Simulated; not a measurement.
# Ba2BiLuO6, r2SCAN with spin-orbit coupling: a self-consistent calculation at fixed positions

Program: an electronic-structure code (development build), plane waves with its own PAW datasets. The cell is a known structure type with other elements put in, at an estimated volume. It was generated, and needn't be a real material.

## Input

Lengths are in Å, energies in eV and positions fractional. Keys for the starting density, mixing and convergence are left out.

```yaml
crystal:
  lattice:
    - [-4.289405, 4.289425, 0.0]
    - [4.289405, 0.0, 4.289425]
    - [4.289405, 4.289425, 0.0]
  atoms:
    - { symbol: Ba, position: [0.25, 0.5, 0.25] }
    - { symbol: Ba, position: [0.75, 0.5, 0.75] }
    - { symbol: Bi, position: [0.0, 0.0, 0.0] }
    - { symbol: Lu, position: [0.5, 0.0, 0.5] }
    - { symbol: O, position: [0.73129, 0.0, 0.26871] }
    - { symbol: O, position: [0.26871, 0.0, 0.26871] }
    - { symbol: O, position: [0.26871, 0.0, 0.73129] }
    - { symbol: O, position: [0.73129, 0.0, 0.73129] }
    - { symbol: O, position: [0.26871, 0.53742, 0.73129] }
    - { symbol: O, position: [0.73129, 0.46258, 0.26871] }
kpoints:
  mp_grid: { grid: [4, 4, 4], shift: [0.0, 0.0, 0.0] }
magnetization:
  noncollinear: true
  spin_orbit: true
scf:
  occupations: { method: fermi_dirac }
hamiltonian:
  pseudopotentials: { kind: paw_fr }
  xc: r2scan
basis:
  ecutwfc: 500
```

## Result

- Free energy: -42417.4520 eV per cell, -4241.7452 eV per atom (its zero depends on the PAW datasets)
- Energy extrapolated to zero smearing: -42417.4297 eV per cell
- Valence electrons: 96
- k-points at the start of the run: 64 (the crystal's symmetry wasn't imposed)
- Spin: spinor wavefunctions, with every site's spin moment under 0.01 μB

Electrons near each atom are the smooth valence density's integral over a sphere (radii in Å: Ba 1.40, Bi 1.40, Lu 1.40, O 0.95). The spheres may overlap, only waves up to 11 Å⁻¹ are summed, and the values aren't ionic charges.

| Atom | Electrons |
|---|---|
| Ba 1 | 7.33 |
| Ba 2 | 7.33 |
| Bi 3 | 12.70 |
| Lu 4 | 24.20 |
| O 5 | 5.69 |
| O 6 | 5.69 |
| O 7 | 5.69 |
| O 8 | 5.69 |
| O 9 | 5.69 |
| O 10 | 5.69 |

Long-wave Fourier components of the smooth valence density, as the integral over the cell of the density times exp(-iG·r), in electrons:

| h k l | d, Å | Re | Im |
|---|---|---|---|
| 0 0 1 | 4.953 | -13.8 | 0.00 |
| 0 1 1 | 4.953 | -13.8 | 0.00 |
| 1 0 0 | 4.953 | -13.8 | 0.00 |
| 1 -1 0 | 4.953 | -13.8 | 0.00 |
| 0 1 0 | 4.289 | 30.5 | 0.00 |
| 1 0 1 | 4.289 | 30.5 | 0.00 |
| 1 -1 -1 | 4.289 | 30.5 | 0.00 |
| 1 1 1 | 3.033 | 23.4 | 0.00 |
| 1 -1 1 | 3.033 | 23.4 | 0.00 |
| 0 1 2 | 3.033 | 23.4 | 0.00 |
| 1 0 -1 | 3.033 | 23.4 | 0.00 |
| 1 -2 -1 | 3.033 | 23.4 | 0.00 |
| 2 -1 0 | 3.033 | 23.4 | 0.00 |
| 0 1 -1 | 2.587 | -8.10 | 0.00 |

This state isn't known to be the ground state.
